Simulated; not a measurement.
# Ga2CaCl2, PBE: a self-consistent calculation at fixed positions

Program: an electronic-structure code (development build), plane waves with its own PAW datasets. The cell is a known structure type with other elements put in, then strained and with its atoms displaced. It was generated, and needn't be a real material.

## Input

Lengths are in Å, energies in eV and positions fractional. Keys for the starting density, mixing and convergence are left out.

```yaml
crystal:
  lattice:
    - [0.020937, 4.650226, 0.021043]
    - [4.657689, 0.020937, 0.017939]
    - [2.316218, 2.308491, -5.984498]
  atoms:
    - { symbol: Ga, position: [0.423037, 0.396954, 0.243284] }
    - { symbol: Ga, position: [0.606835, 0.586537, 0.765477] }
    - { symbol: Ca, position: [0.94245, 0.908629, 0.067272] }
    - { symbol: Cl, position: [0.713631, 0.277624, 0.509695] }
    - { symbol: Cl, position: [0.201908, 0.776992, 0.559744] }
kpoints:
  mp_grid: { grid: [4, 4, 3], shift: [0.5, 0.5, 0.5] }
magnetization:
  spin_polarized: false
scf:
  occupations: { method: fermi_dirac }
  lower_state_search: "off"
hamiltonian:
  pseudopotentials: { kind: paw }
  xc: pbe
basis:
  ecutwfc: 420
```

## Result

- Free energy: -11544.3238 eV per cell, -2308.8648 eV per atom (its zero depends on the PAW datasets)
- Energy extrapolated to zero smearing: -11544.2964 eV per cell
- Valence electrons: 50
- k-points at the start of the run: 24
- Spin: not polarised

Electrons near each atom are the smooth valence density's integral over a sphere (radii in Å: Ga 1.40, Ca 1.40, Cl 1.28). The spheres may overlap, only waves up to 11 Å⁻¹ are summed, and the values aren't ionic charges.

| Atom | Electrons |
|---|---|
| Ga 1 | 11.72 |
| Ga 2 | 11.71 |
| Ca 3 | 8.27 |
| Cl 4 | 6.23 |
| Cl 5 | 6.19 |

Long-wave Fourier components of the smooth valence density, as its integral over the cell times exp(-iG·r), in electrons:

| h k l | d, Å | Re | Im |
|---|---|---|---|
| 0 0 1 | 6.004 | -2.27 | -0.90 |
| 0 1 0 | 4.354 | -11.8 | 2.96 |
| 1 0 0 | 4.349 | -10.9 | 4.22 |
| 0 1 1 | 4.331 | -7.67 | 1.37 |
| 1 0 1 | 4.323 | -4.60 | 1.25 |
| 1 1 1 | 3.305 | 15.2 | 2.62 |
| 1 -1 0 | 3.276 | 17.2 | -7.28 |
| 0 1 -1 | 3.047 | 13.2 | 5.49 |
| 1 0 -1 | 3.047 | 11.4 | 2.81 |
| 0 1 2 | 3.024 | 20.6 | -2.91 |
| 1 0 2 | 3.020 | 16.5 | -4.27 |
| 0 0 2 | 3.002 | -8.03 | -6.14 |
| 1 1 0 | 2.910 | 16.8 | 4.63 |
| 1 1 2 | 2.881 | 6.94 | -1.23 |

This state isn't known to be the ground state.
